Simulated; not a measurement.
# Th2Mg4, HSE06: a self-consistent calculation at fixed positions

Program: an electronic-structure code (development build), plane waves with its own PAW datasets. The cell is strained, with displaced atoms. It was generated, and needn't be a real material.

## Input

Lengths are in Å, energies in eV and positions fractional. Keys for the starting density, mixing and convergence are left out.

```yaml
crystal:
  lattice:
    - [-0.003615, 4.269722, 4.296159]
    - [4.244652, -0.006641, 4.299185]
    - [4.233978, 4.262074, 0.004033]
  atoms:
    - { symbol: Th, position: [0.085879, 0.978397, 0.963463] }
    - { symbol: Th, position: [0.282145, 0.216304, 0.310169] }
    - { symbol: Mg, position: [0.607527, 0.619114, 0.686419] }
    - { symbol: Mg, position: [0.104987, 0.611085, 0.642724] }
    - { symbol: Mg, position: [0.63146, 0.590301, 0.068935] }
    - { symbol: Mg, position: [0.645754, 0.201696, 0.639302] }
kpoints:
  mp_grid: { grid: [2, 2, 2], shift: [0, 0, 0] }
magnetization:
  spin_polarized: false
scf:
  occupations: { method: fermi_dirac }
hamiltonian:
  pseudopotentials: { kind: paw }
  xc: hse06
basis:
  ecutwfc: 420
```

## Result

The hybrid ran on the mesh above. Its free energy and density were then corrected to a 4×4×4 mesh, by adding the change that a PBE run showed between the two meshes.

- Free energy: -34166.1805 eV per cell, -5694.3634 eV per atom (its zero depends on the PAW datasets)
- Valence electrons: 64
- k-points at the start of the run: 8
- Spin: not polarised

Electrons near each atom are the smooth valence density's integral over a sphere (radii in Å: Th 1.40, Mg 1.40). The spheres may overlap, only waves up to 11 Å⁻¹ are summed, and the values aren't ionic charges.

| Atom | Electrons |
|---|---|
| Th 1 | 8.52 |
| Th 2 | 8.48 |
| Mg 3 | 9.22 |
| Mg 4 | 9.02 |
| Mg 5 | 9.14 |
| Mg 6 | 9.00 |

Long-wave Fourier components of the smooth valence density, as its integral over the cell times exp(-iG·r), in electrons:

| h k l | d, Å | Re | Im |
|---|---|---|---|
| 0 1 0 | 4.937 | -8.40 | 1.37 |
| 1 0 0 | 4.932 | -5.96 | 1.81 |
| 1 1 1 | 4.926 | 1.47 | -5.47 |
| 0 0 1 | 4.920 | -1.85 | 12.3 |
| 1 1 0 | 4.296 | 5.13 | -4.19 |
| 1 0 1 | 4.269 | -5.90 | 1.73 |
| 0 1 1 | 4.241 | -3.33 | 1.39 |
| 2 1 1 | 3.029 | 2.98 | -7.12 |
| 0 1 -1 | 3.028 | 6.56 | 9.68 |
| 1 2 1 | 3.021 | 9.90 | 13.5 |
| 1 0 -1 | 3.015 | 6.04 | 2.23 |
| 1 -1 0 | 3.014 | 6.44 | -7.77 |
| 1 1 2 | 3.004 | 8.14 | -8.69 |
| 1 2 0 | 2.588 | 11.4 | 5.55 |

This state isn't known to be the ground state.
